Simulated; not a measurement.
# Bi2Cl4Cu2S2, PBE: a self-consistent calculation at fixed positions

Program: an electronic-structure code (development build), plane waves with its own PAW datasets. The cell matches entry 1537244 of the Crystallography Open Database, at 1.028 times its volume per atom.

## Input

Lengths are in Å, energies in eV and positions fractional. Keys for the starting density, mixing and convergence are left out.

```yaml
crystal:
  lattice:
    - [4.006032, 0.0, 0.0]
    - [2.003016, -6.452648, 0.0]
    - [0.0, 0.0, -8.677212]
  atoms:
    - { symbol: Bi, position: [0.2997, 0.4006, 0.75] }
    - { symbol: Bi, position: [0.7003, 0.5994, 0.25] }
    - { symbol: Cl, position: [0.35239, 0.29522, 0.43825] }
    - { symbol: Cl, position: [0.64761, 0.70478, 0.93825] }
    - { symbol: Cl, position: [0.64761, 0.70478, 0.56175] }
    - { symbol: Cl, position: [0.35239, 0.29522, 0.06175] }
    - { symbol: Cu, position: [0.0, 0.0, 0.5] }
    - { symbol: Cu, position: [0.0, 0.0, 0.0] }
    - { symbol: S, position: [0.93727, 0.12546, 0.75] }
    - { symbol: S, position: [0.06273, 0.87454, 0.25] }
kpoints:
  mp_grid: { grid: [5, 3, 2], shift: [0.0, 0.5, 0.0] }
magnetization:
  spin_polarized: false
scf:
  occupations: { method: fermi_dirac, width: 0.0309 }
  lower_state_search: "off"
hamiltonian:
  pseudopotentials: { kind: paw }
  xc: pbe
basis:
  ecutwfc: 420
```

## Result

- Free energy: -44171.2812 eV per cell, -4417.1281 eV per atom (its zero depends on the PAW datasets)
- Energy extrapolated to zero smearing: -44171.2812 eV per cell
- Valence electrons: 108
- k-points at the start of the run: 16
- Spin: not polarised

Electrons near each atom are the smooth valence density's integral over a sphere (radii in Å: Bi 1.40, Cl 1.28, Cu 1.40, S 1.32). The spheres may overlap, only waves up to 11 Å⁻¹ are summed, and the values aren't ionic charges.

| Atom | Electrons |
|---|---|
| Bi 1 | 12.57 |
| Bi 2 | 12.57 |
| Cl 3 | 6.18 |
| Cl 4 | 6.18 |
| Cl 5 | 6.18 |
| Cl 6 | 6.18 |
| Cu 7 | 18.34 |
| Cu 8 | 18.34 |
| S 9 | 5.36 |
| S 10 | 5.36 |

Long-wave Fourier components of the smooth valence density, as its integral over the cell times exp(-iG·r), in electrons:

| h k l | d, Å | Re | Im |
|---|---|---|---|
| 0 1 0 | 6.453 | 15.4 | 0.00 |
| 0 1 1 | 5.178 | 11.8 | 0.00 |
| 0 1 -1 | 5.178 | -11.8 | 0.00 |
| 0 0 2 | 4.339 | 18.5 | 0.00 |
| 1 0 0 | 3.826 | 21.6 | 0.00 |
| 1 1 0 | 3.826 | 21.6 | 0.00 |
| 0 1 2 | 3.600 | 38.0 | 0.00 |
| 0 1 -2 | 3.600 | 38.0 | 0.00 |
| 1 0 1 | 3.501 | 9.49 | 0.00 |
| 1 0 -1 | 3.501 | -9.49 | 0.00 |
| 1 1 1 | 3.501 | -9.49 | 0.00 |
| 1 1 -1 | 3.501 | 9.49 | 0.00 |
| 0 2 0 | 3.226 | 22.3 | 0.00 |
| 0 2 1 | 3.024 | -6.77 | 0.00 |

This state isn't known to be the ground state.
